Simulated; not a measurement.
# Cu2Ga2Te4, PBE0: a self-consistent calculation at fixed positions

Program: an electronic-structure code (development build), plane waves with its own PAW datasets. The cell is a crystal's, with a point defect. It was generated, and needn't be a real material.

## Input

Lengths are in Å, energies in eV and positions fractional. Keys for the starting density, mixing and convergence are left out.

```yaml
crystal:
  lattice:
    - [-0.044139, 5.966217, 0.160749]
    - [6.178577, -0.044139, -0.153663]
    - [3.219883, 2.801336, -6.107863]
  atoms:
    - { symbol: Cu, position: [0.000427, 0.012277, 0.990854] }
    - { symbol: Ga, position: [0.771895, 0.266761, 0.486881] }
    - { symbol: Te, position: [0.384624, 0.369129, 0.754957] }
    - { symbol: Te, position: [0.618461, 0.113474, 0.273841] }
    - { symbol: Te, position: [0.90398, 0.93842, 0.693737] }
    - { symbol: Te, position: [0.126917, 0.653281, 0.248587] }
    - { symbol: Ga, position: [0.529094, 0.497397, 0.005845] }
    - { symbol: Cu, position: [0.255907, 0.779597, 0.486541] }
kpoints:
  mp_grid: { grid: [2, 2, 2], shift: [0, 0, 0] }
magnetization:
  spin_polarized: false
scf:
  occupations: { method: cold, width: 0.0391 }
hamiltonian:
  pseudopotentials: { kind: paw }
  xc: pbe0
basis:
  ecutwfc: 420
```

## Result

The hybrid ran on the mesh above. Its free energy and density were then corrected to a 4×4×3 mesh, by adding the change that a PBE run showed between the two meshes.

- Free energy: -48751.5127 eV per cell, -6093.9391 eV per atom (its zero depends on the PAW datasets)
- Valence electrons: 128
- k-points at the start of the run: 8
- Spin: not polarised

Electrons near each atom are the smooth valence density's integral over a sphere (radii in Å: Cu 1.40, Ga 1.40, Te 1.40). The spheres may overlap, only waves up to 11 Å⁻¹ are summed, and the values aren't ionic charges.

| Atom | Electrons |
|---|---|
| Cu 1 | 18.46 |
| Ga 2 | 12.29 |
| Te 3 | 14.15 |
| Te 4 | 14.26 |
| Te 5 | 14.30 |
| Te 6 | 14.20 |
| Ga 7 | 11.81 |
| Cu 8 | 18.60 |

Long-wave Fourier components of the smooth valence density, as the integral over the cell of the density times exp(-iG·r), in electrons:

| h k l | d, Å | Re | Im |
|---|---|---|---|
| 0 0 1 | 6.099 | -6.22 | -2.51 |
| 0 1 1 | 5.620 | 5.87 | -6.60 |
| 1 0 0 | 5.469 | 7.71 | -5.98 |
| 0 1 0 | 5.401 | 13.8 | 1.81 |
| 1 0 1 | 5.247 | 3.48 | 5.84 |
| 1 -1 0 | 4.314 | -0.24 | -3.17 |
| 1 1 1 | 4.261 | 0.17 | 2.26 |
| 1 -1 -1 | 3.649 | 52.0 | -44.8 |
| 1 1 0 | 3.499 | 56.7 | 31.8 |
| 1 1 2 | 3.487 | 46.9 | -45.2 |
| 0 1 2 | 3.475 | 10.1 | 5.29 |
| 1 0 -1 | 3.444 | 2.81 | 2.46 |
| 1 -1 1 | 3.408 | 45.0 | 43.4 |
| 0 1 -1 | 3.321 | -6.90 | -8.59 |

This state isn't known to be the ground state.
